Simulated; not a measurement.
# Ni3Mn, a composed functional: a self-consistent calculation at fixed positions

Program: an electronic-structure code (development build), plane waves with its own PAW datasets. The cell matches entry 1523338 of the Crystallography Open Database, at 1.043 times its volume per atom.

## Input

Lengths are in Å, energies in eV and positions fractional. Keys for the starting density, mixing and convergence are left out.

```yaml
crystal:
  lattice:
    - [3.64391241, 0.0, 0.0]
    - [0.0, 3.64391241, 0.0]
    - [0.0, 0.0, 3.64391241]
  atoms:
    - { symbol: Ni, position: [0.0, 0.5, 0.5] }
    - { symbol: Ni, position: [0.5, 0.0, 0.5] }
    - { symbol: Ni, position: [0.5, 0.5, 0.0] }
    - { symbol: Mn, position: [0.0, 0.0, 0.0] }
kpoints:
  mp_grid: { grid: [5, 5, 5], shift: [0.5, 0.5, 0.5] }
magnetization:
  spin_polarized: true
scf:
  occupations: { method: fermi_dirac, width: 0.0257 }
hamiltonian:
  pseudopotentials: { kind: paw }
  xc:
    exchange: { pbe: { weight: 1.0, kappa: 0.743, mu: 0.21 } }
    correlation: pbe
basis:
  ecutwfc: 420
```

## Result

- Free energy: -21400.7400 eV per cell, -5350.1850 eV per atom (its zero depends on the PAW datasets)
- Energy extrapolated to zero smearing: -21400.7326 eV per cell
- Valence electrons: 69
- k-points at the start of the run: 10
- Spin: collinear
- Total spin moment of the cell: about 5.3 μB

Electrons near each atom are the smooth valence density's integral over a sphere (radii in Å: Ni 1.38, Mn 1.40). The spheres may overlap, only waves up to 11 Å⁻¹ are summed, and the values aren't ionic charges. The spin moments are the program's own, from other spheres that don't overlap.

| Atom | Electrons | Spin moment, μB |
|---|---|---|
| Ni 1 | 17.78 | 0.68 |
| Ni 2 | 17.78 | 0.68 |
| Ni 3 | 17.78 | 0.68 |
| Mn 4 | 14.65 | 3.35 |

Long-wave Fourier components of the smooth valence density, as its integral over the cell times exp(-iG·r), in electrons:

| h k l | d, Å | Re | Im |
|---|---|---|---|
| 0 0 1 | 3.644 | -3.24 | 0.00 |
| 0 1 0 | 3.644 | -3.24 | 0.00 |
| 1 0 0 | 3.644 | -3.24 | 0.00 |
| 0 1 1 | 2.577 | -3.17 | 0.00 |
| 0 1 -1 | 2.577 | -3.17 | 0.00 |
| 1 0 1 | 2.577 | -3.17 | 0.00 |
| 1 0 -1 | 2.577 | -3.17 | 0.00 |
| 1 1 0 | 2.577 | -3.17 | 0.00 |
| 1 -1 0 | 2.577 | -3.17 | 0.00 |
| 1 1 1 | 2.104 | 40.4 | 0.00 |
| 1 1 -1 | 2.104 | 40.4 | 0.00 |
| 1 -1 1 | 2.104 | 40.4 | 0.00 |
| 1 -1 -1 | 2.104 | 40.4 | 0.00 |
| 0 0 2 | 1.822 | 35.6 | 0.00 |

This state isn't known to be the ground state.
